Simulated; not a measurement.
# Zr2TlSe6, PBE with spin-orbit coupling: a self-consistent calculation at fixed positions

Program: an electronic-structure code (development build), plane waves with its own PAW datasets. The cell is a known structure type with other elements put in, then strained and with its atoms displaced. It was generated, and needn't be a real material.

## Input

Lengths are in Å, energies in eV and positions fractional. Keys for the starting density, mixing and convergence are left out.

```yaml
crystal:
  lattice:
    - [-0.005696, 5.476775, -0.002544]
    - [3.980867, -0.004143, 0.002495]
    - [1.980898, 2.741274, -10.658948]
  atoms:
    - { symbol: Zr, position: [0.32231, 0.794782, 0.35753] }
    - { symbol: Zr, position: [0.683498, 0.171974, 0.638836] }
    - { symbol: Tl, position: [0.017002, 0.973336, 0.99597] }
    - { symbol: Se, position: [0.213793, 0.23959, 0.553278] }
    - { symbol: Se, position: [0.77502, 0.801376, 0.460573] }
    - { symbol: Se, position: [0.637632, 0.402291, 0.212469] }
    - { symbol: Se, position: [0.143674, 0.401624, 0.20598] }
    - { symbol: Se, position: [0.361848, 0.605473, 0.790942] }
    - { symbol: Se, position: [0.835966, 0.602733, 0.793513] }
kpoints:
  mp_grid: { grid: [4, 5, 2], shift: [0.5, 0.0, 0.5] }
magnetization:
  noncollinear: true
  spin_orbit: true
scf:
  occupations: { method: fermi_dirac }
hamiltonian:
  pseudopotentials: { kind: paw_fr }
  xc: pbe
basis:
  ecutwfc: 420
```

## Result

- Free energy: -52672.9992 eV per cell, -5852.5555 eV per atom (its zero depends on the PAW datasets)
- Energy extrapolated to zero smearing: -52672.9395 eV per cell
- Valence electrons: 133
- k-points at the start of the run: 20
- Spin: spinor wavefunctions, with every site's spin moment under 0.01 μB

Electrons near each atom are the smooth valence density's integral over a sphere (radii in Å: Zr 1.40, Tl 1.40, Se 1.40). The spheres may overlap, only waves up to 11 Å⁻¹ are summed, and the values aren't ionic charges.

| Atom | Electrons |
|---|---|
| Zr 1 | 9.77 |
| Zr 2 | 9.83 |
| Tl 3 | 11.17 |
| Se 4 | 15.01 |
| Se 5 | 15.07 |
| Se 6 | 14.95 |
| Se 7 | 14.93 |
| Se 8 | 14.94 |
| Se 9 | 14.94 |

Long-wave Fourier components of the smooth valence density, as its integral over the cell times exp(-iG·r), in electrons:

| h k l | d, Å | Re | Im |
|---|---|---|---|
| 0 0 1 | 10.659 | -15.6 | 1.36 |
| 0 0 2 | 5.330 | -18.3 | -1.17 |
| 1 0 1 | 5.306 | 3.54 | -2.11 |
| 1 0 0 | 5.303 | 5.59 | 0.22 |
| 1 0 2 | 4.340 | 15.5 | -2.01 |
| 1 0 -1 | 4.336 | 14.0 | -1.40 |
| 0 1 0 | 3.914 | -21.4 | 2.18 |
| 0 1 1 | 3.912 | -21.1 | 3.03 |
| 0 0 3 | 3.553 | -28.7 | 3.51 |
| 0 1 -1 | 3.475 | 1.21 | 0.54 |
| 0 1 2 | 3.471 | 4.80 | 1.35 |
| 1 0 3 | 3.366 | 12.2 | -1.45 |
| 1 0 -2 | 3.363 | 16.9 | 1.23 |
| 1 -1 0 | 3.223 | 19.4 | 3.39 |

This state isn't known to be the ground state.
